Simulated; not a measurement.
# Ba2MgZrO6, PBE: a self-consistent calculation at fixed positions

Program: an electronic-structure code (development build), plane waves with its own PAW datasets. The cell is a known structure type with other elements put in, then strained and with its atoms displaced. It was generated, and needn't be a real material.

## Input

Lengths are in Å, energies in eV and positions fractional. Keys for the starting density, mixing and convergence are left out.

```yaml
crystal:
  lattice:
    - [-0.016341, 4.236546, 4.261824]
    - [4.213823, 0.107442, 4.138041]
    - [4.345818, 4.24476, -0.024554]
  atoms:
    - { symbol: Ba, position: [0.227683, 0.264905, 0.256233] }
    - { symbol: Ba, position: [0.749027, 0.766463, 0.737889] }
    - { symbol: Mg, position: [0.000995, 0.957592, 0.026348] }
    - { symbol: Zr, position: [0.497369, 0.509535, 0.478125] }
    - { symbol: O, position: [0.743667, 0.242579, 0.257197] }
    - { symbol: O, position: [0.275304, 0.762996, 0.228471] }
    - { symbol: O, position: [0.250969, 0.76294, 0.728571] }
    - { symbol: O, position: [0.755483, 0.247079, 0.754193] }
    - { symbol: O, position: [0.244219, 0.239051, 0.724087] }
    - { symbol: O, position: [0.746266, 0.778658, 0.255281] }
kpoints:
  mp_grid: { grid: [4, 4, 4], shift: [0.0, 0.0, 0.0] }
magnetization:
  spin_polarized: false
scf:
  occupations: { method: tetrahedron }
  lower_state_search: "off"
hamiltonian:
  pseudopotentials: { kind: paw }
  xc: pbe
basis:
  ecutwfc: 420
```

## Result

- Free energy: -21421.3995 eV per cell, -2142.1400 eV per atom (its zero depends on the PAW datasets)
- Valence electrons: 78
- k-points at the start of the run: 36
- Spin: not polarised

Electrons near each atom are the smooth valence density's integral over a sphere (radii in Å: Ba 1.40, Mg 1.40, Zr 1.40, O 0.95). The spheres may overlap, only waves up to 11 Å⁻¹ are summed, and the values aren't ionic charges.

| Atom | Electrons |
|---|---|
| Ba 1 | 7.36 |
| Ba 2 | 7.36 |
| Mg 3 | 9.79 |
| Zr 4 | 10.37 |
| O 5 | 5.60 |
| O 6 | 5.69 |
| O 7 | 5.57 |
| O 8 | 5.52 |
| O 9 | 5.53 |
| O 10 | 5.64 |

Long-wave Fourier components of the smooth valence density, as its integral over the cell times exp(-iG·r), in electrons:

| h k l | d, Å | Re | Im |
|---|---|---|---|
| 0 0 1 | 4.943 | -2.25 | -2.73 |
| 1 0 0 | 4.932 | -0.31 | -0.06 |
| 1 1 1 | 4.908 | 1.68 | 0.08 |
| 0 1 0 | 4.743 | 2.22 | 2.65 |
| 0 1 1 | 4.285 | 15.3 | 2.38 |
| 1 1 0 | 4.209 | 15.2 | 0.93 |
| 1 0 1 | 4.185 | 15.2 | 0.93 |
| 1 0 -1 | 3.057 | 10.9 | 0.00 |
| 1 1 2 | 3.037 | 10.4 | 1.21 |
| 2 1 1 | 3.005 | 11.2 | 3.25 |
| 1 -1 0 | 2.953 | 10.1 | 0.72 |
| 1 2 1 | 2.951 | 10.5 | 0.97 |
| 0 1 -1 | 2.932 | 9.68 | 2.36 |
| 0 1 2 | 2.614 | 1.69 | -1.68 |

This state isn't known to be the ground state.
